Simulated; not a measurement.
# Rh3LaB2, PBEsol with spin-orbit coupling: a self-consistent calculation at fixed positions

Program: an electronic-structure code (development build), plane waves with its own PAW datasets. The cell matches entry 1510739 of the Crystallography Open Database, at 1.011 times its volume per atom.

## Input

Lengths are in Å, energies in eV and positions fractional. Keys for the starting density, mixing and convergence are left out.

```yaml
crystal:
  lattice:
    - [5.50252571, 0.0, 0.0]
    - [-2.75126286, 4.76532977, 0.0]
    - [0.0, 0.0, 3.15218553]
  atoms:
    - { symbol: Rh, position: [0.5, 0.0, 0.5], spin: 1, spin_axis: [0.0, 0.0, 1.0] }
    - { symbol: Rh, position: [0.5, 0.5, 0.5], spin: 1, spin_axis: [0.0, 0.0, 1.0] }
    - { symbol: Rh, position: [0.0, 0.5, 0.5], spin: 1, spin_axis: [0.0, 0.0, 1.0] }
    - { symbol: La, position: [0.0, 0.0, 0.0] }
    - { symbol: B, position: [0.3333, 0.6667, 0.0] }
    - { symbol: B, position: [0.6666, 0.3333, 0.0] }
kpoints:
  mp_grid: { grid: [4, 4, 6], shift: [0.0, 0.0, 0.0] }
magnetization:
  noncollinear: true
  spin_orbit: true
scf:
  occupations: { method: fermi_dirac }
hamiltonian:
  pseudopotentials: { kind: paw_fr }
  xc: pbesol
basis:
  ecutwfc: 420
```

## Result

- Free energy: -25497.6092 eV per cell, -4249.6015 eV per atom (its zero depends on the PAW datasets)
- Energy extrapolated to zero smearing: -25497.5606 eV per cell
- Valence electrons: 68
- k-points at the start of the run: 40
- Spin: spinor wavefunctions, with every site's spin moment under 0.01 μB

Electrons near each atom are the smooth valence density's integral over a sphere (radii in Å: Rh 1.40, La 1.40, B 1.15). The spheres may overlap, only waves up to 11 Å⁻¹ are summed, and the values aren't ionic charges.

| Atom | Electrons |
|---|---|
| Rh 1 | 16.57 |
| Rh 2 | 16.57 |
| Rh 3 | 16.57 |
| La 4 | 8.34 |
| B 5 | 2.90 |
| B 6 | 2.90 |

Long-wave Fourier components of the smooth valence density, as its integral over the cell times exp(-iG·r), in electrons:

| h k l | d, Å | Re | Im |
|---|---|---|---|
| 0 1 0 | 4.765 | -9.07 | 0.00 |
| 1 0 0 | 4.765 | -9.07 | 0.00 |
| 1 -1 0 | 4.765 | -9.07 | 0.00 |
| 0 0 1 | 3.152 | -26.1 | 0.00 |
| 1 -2 0 | 2.751 | -4.40 | 0.00 |
| 1 1 0 | 2.751 | -4.40 | 0.00 |
| 2 -1 0 | 2.751 | -4.40 | 0.00 |
| 0 1 1 | 2.629 | 11.5 | 0.00 |
| 0 1 -1 | 2.629 | 11.5 | 0.00 |
| 1 0 1 | 2.629 | 11.5 | 0.00 |
| 1 0 -1 | 2.629 | 11.5 | 0.00 |
| 1 -1 1 | 2.629 | 11.5 | 0.00 |
| 1 -1 -1 | 2.629 | 11.5 | 0.00 |
| 0 2 0 | 2.383 | 26.9 | 0.00 |

This state isn't known to be the ground state.
